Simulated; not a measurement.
# Fe2As2Rh, r2SCAN with spin-orbit coupling: a self-consistent calculation at fixed positions

Program: an electronic-structure code (development build), plane waves with its own PAW datasets. The cell is a known structure type with other elements put in, at an estimated volume. It was generated, and needn't be a real material.

## Input

Lengths are in Å, energies in eV and positions fractional. Keys for the starting density, mixing and convergence are left out.

```yaml
crystal:
  lattice:
    - [4.013092, 0.0, 0.0]
    - [-2.006546, 3.475441, 0.0]
    - [0.0, 0.0, 6.434262]
  atoms:
    - { symbol: Fe, position: [0.3333, 0.6667, 0.36944] }
    - { symbol: Fe, position: [0.6667, 0.3333, 0.63056] }
    - { symbol: As, position: [0.3333, 0.6667, 0.76793] }
    - { symbol: As, position: [0.6667, 0.3333, 0.23207] }
    - { symbol: Rh, position: [0.0, 0.0, 0.0] }
kpoints:
  mp_grid: { grid: [5, 5, 3], shift: [0.0, 0.0, 0.5] }
magnetization:
  noncollinear: true
  spin_orbit: true
scf:
  occupations: { method: fermi_dirac }
hamiltonian:
  pseudopotentials: { kind: paw_fr }
  xc: r2scan
basis:
  ecutwfc: 500
```

## Result

- Free energy: -25098.1144 eV per cell, -5019.6229 eV per atom (its zero depends on the PAW datasets)
- Energy extrapolated to zero smearing: -25098.0058 eV per cell
- Valence electrons: 79
- k-points at the start of the run: 24
- Spin: spinor wavefunctions, with every site's spin moment under 0.01 μB

Electrons near each atom are the smooth valence density's integral over a sphere (radii in Å: Fe 1.40, As 1.40, Rh 1.40). The spheres may overlap, only waves up to 11 Å⁻¹ are summed, and the values aren't ionic charges.

| Atom | Electrons |
|---|---|
| Fe 1 | 15.50 |
| Fe 2 | 15.50 |
| As 3 | 14.16 |
| As 4 | 14.16 |
| Rh 5 | 15.98 |

Long-wave Fourier components of the smooth valence density, as its integral over the cell times exp(-iG·r), in electrons:

| h k l | d, Å | Re | Im |
|---|---|---|---|
| 0 0 1 | 6.434 | -1.84 | 0.00 |
| 0 1 0 | 3.475 | -11.3 | 0.00 |
| 1 0 0 | 3.475 | -11.3 | 0.00 |
| 1 -1 0 | 3.475 | -11.3 | 0.00 |
| 0 0 2 | 3.217 | -10.7 | 0.00 |
| 0 1 1 | 3.058 | 14.8 | 0.00 |
| 0 1 -1 | 3.058 | 20.5 | 0.00 |
| 1 0 1 | 3.058 | 20.5 | 0.00 |
| 1 0 -1 | 3.058 | 14.8 | 0.00 |
| 1 -1 1 | 3.058 | 14.8 | 0.00 |
| 1 -1 -1 | 3.058 | 20.5 | 0.00 |
| 0 1 2 | 2.361 | -2.76 | 0.00 |
| 0 1 -2 | 2.361 | 37.2 | 0.00 |
| 1 0 2 | 2.361 | 37.2 | 0.00 |

A later search on this cell and these settings reached a state 450 meV per atom lower, so the state above isn't the ground state.
